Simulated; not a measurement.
# Li2GeTeO6, PBEsol: a self-consistent calculation at fixed positions

Program: an electronic-structure code (development build), plane waves with its own PAW datasets. The cell matches entry 7710433 of the Crystallography Open Database, at 1.031 times its volume per atom.

## Input

Lengths are in Å, energies in eV and positions fractional. Keys for the starting density, mixing and convergence are left out.

```yaml
crystal:
  lattice:
    - [2.523718, 4.371206, 0.0]
    - [-2.523718, 4.371206, 0.0]
    - [0.0, -2.914137, 4.827526]
  atoms:
    - { symbol: Li, position: [0.30167, 0.30167, 0.90501] }
    - { symbol: Li, position: [0.03233, 0.03233, 0.09699] }
    - { symbol: Ge, position: [0.50701, 0.50701, 0.52103] }
    - { symbol: Te, position: [0.82695, 0.82695, 0.48085] }
    - { symbol: O, position: [0.873, 0.617, 0.725] }
    - { symbol: O, position: [0.235, 0.873, 0.725] }
    - { symbol: O, position: [0.617, 0.235, 0.725] }
    - { symbol: O, position: [0.103, 0.455, 0.275] }
    - { symbol: O, position: [0.717, 0.103, 0.275] }
    - { symbol: O, position: [0.455, 0.717, 0.275] }
kpoints:
  mp_grid: { grid: [4, 4, 4], shift: [0.0, 0.0, 0.5] }
magnetization:
  spin_polarized: false
scf:
  occupations: { method: fermi_dirac }
  lower_state_search: "off"
hamiltonian:
  pseudopotentials: { kind: paw }
  xc: pbesol
basis:
  ecutwfc: 420
```

## Result

- Free energy: -14927.3718 eV per cell, -1492.7372 eV per atom (its zero depends on the PAW datasets)
- Energy extrapolated to zero smearing: -14927.3718 eV per cell
- Valence electrons: 72
- k-points at the start of the run: 12
- Spin: not polarised

Electrons near each atom are the smooth valence density's integral over a sphere (radii in Å: Li 1.40, Ge 1.40, Te 1.40, O 0.95). The spheres may overlap, only waves up to 11 Å⁻¹ are summed, and the values aren't ionic charges.

| Atom | Electrons |
|---|---|
| Li 1 | 2.99 |
| Li 2 | 3.05 |
| Ge 3 | 14.29 |
| Te 4 | 15.30 |
| O 5 | 5.74 |
| O 6 | 5.74 |
| O 7 | 5.74 |
| O 8 | 5.75 |
| O 9 | 5.75 |
| O 10 | 5.75 |

Long-wave Fourier components of the smooth valence density, as its integral over the cell times exp(-iG·r), in electrons:

| h k l | d, Å | Re | Im |
|---|---|---|---|
| 0 0 1 | 4.827 | -24.9 | 0.05 |
| 1 1 -1 | 4.185 | -5.89 | -10.6 |
| 0 1 0 | 4.185 | -5.89 | 10.6 |
| 1 0 0 | 4.185 | -5.89 | 10.6 |
| 0 1 -1 | 3.742 | 6.35 | -10.7 |
| 1 0 -1 | 3.742 | 6.35 | -10.7 |
| 1 1 0 | 3.742 | 6.35 | 10.7 |
| 1 1 -2 | 2.788 | 6.60 | 11.2 |
| 0 1 1 | 2.788 | 6.60 | -11.2 |
| 1 0 1 | 2.788 | 6.60 | -11.2 |
| 1 2 -1 | 2.524 | 8.56 | 0.08 |
| 1 -1 0 | 2.524 | 8.56 | 0.08 |
| 2 1 -1 | 2.524 | 8.56 | -0.08 |
| 0 1 -2 | 2.414 | -3.22 | 3.90 |

This state isn't known to be the ground state.
